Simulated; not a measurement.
# SC2OH4, BLYP: a self-consistent calculation at fixed positions

Program: an electronic-structure code (development build), plane waves with its own PAW datasets. The system is an isolated atom, molecule or cluster in a periodic box.

## Input

Lengths are in Å, energies in eV and positions fractional. Keys for the starting density, mixing and convergence are left out.

```yaml
crystal:
  lattice:
    - [11.940626, 0.0, 0.0]
    - [0.0, 10.458459, 0.0]
    - [0.0, 0.0, 9.67111]
  atoms:
    - { symbol: S, position: [0.676448925, 0.508784932, 0.441718273] }
    - { symbol: C, position: [0.568979319, 0.458314352, 0.514730901] }
    - { symbol: C, position: [0.461815157, 0.539299587, 0.502305426] }
    - { symbol: O, position: [0.371923603, 0.48040597, 0.582388672] }
    - { symbol: H, position: [0.56361671, 0.369404558, 0.564988929] }
    - { symbol: H, position: [0.47591913, 0.630595442, 0.553337161] }
    - { symbol: H, position: [0.440153673, 0.557167858, 0.399478674] }
    - { symbol: H, position: [0.323551075, 0.540030583, 0.600521326] }
kpoints:
  mp_grid: { grid: [1, 1, 1], shift: [0.0, 0.0, 0.0] }
magnetization:
  spin_polarized: false
scf:
  occupations: { method: cold, width: 0.0542 }
  lower_state_search: "off"
hamiltonian:
  pseudopotentials: { kind: paw }
  xc: blyp
basis:
  ecutwfc: 420
```

## Result

- Free energy: -2041.3682 eV per cell, -255.1710 eV per atom (its zero depends on the PAW datasets)
- Energy extrapolated to zero smearing: -2041.3682 eV per cell
- Valence electrons: 24
- k-points at the start of the run: 1
- Spin: not polarised

Electrons near each atom are the smooth valence density's integral over a sphere (radii in Å: S 1.32, C 1.06, O 0.95, H 0.66). The spheres may overlap, only waves up to 11 Å⁻¹ are summed, and the values aren't ionic charges.

| Atom | Electrons |
|---|---|
| S 1 | 5.73 |
| C 2 | 4.49 |
| C 3 | 4.72 |
| O 4 | 6.02 |
| H 5 | 0.92 |
| H 6 | 0.89 |
| H 7 | 0.94 |
| H 8 | 1.36 |

Long-wave Fourier components of the smooth valence density, as its integral over the cell times exp(-iG·r), in electrons:

| h k l | d, Å | Re | Im |
|---|---|---|---|
| 1 0 0 | 11.941 | -17.0 | 0.65 |
| 0 1 0 | 10.459 | -21.9 | -0.03 |
| 0 0 1 | 9.671 | -21.1 | 1.95 |
| 1 1 0 | 7.867 | 15.8 | -0.46 |
| 1 -1 0 | 7.867 | 15.0 | -0.27 |
| 1 0 1 | 7.515 | 18.9 | -2.64 |
| 1 0 -1 | 7.515 | 11.2 | 1.06 |
| 0 1 1 | 7.101 | 19.9 | -1.75 |
| 0 1 -1 | 7.101 | 18.5 | 1.82 |
| 1 1 1 | 6.103 | -18.2 | 2.29 |
| 1 1 -1 | 6.103 | -9.85 | -1.03 |
| 1 -1 1 | 6.103 | -16.3 | 2.11 |
| 1 -1 -1 | 6.103 | -10.1 | -1.20 |
| 2 0 0 | 5.970 | 3.62 | 1.62 |

This state isn't known to be the ground state.
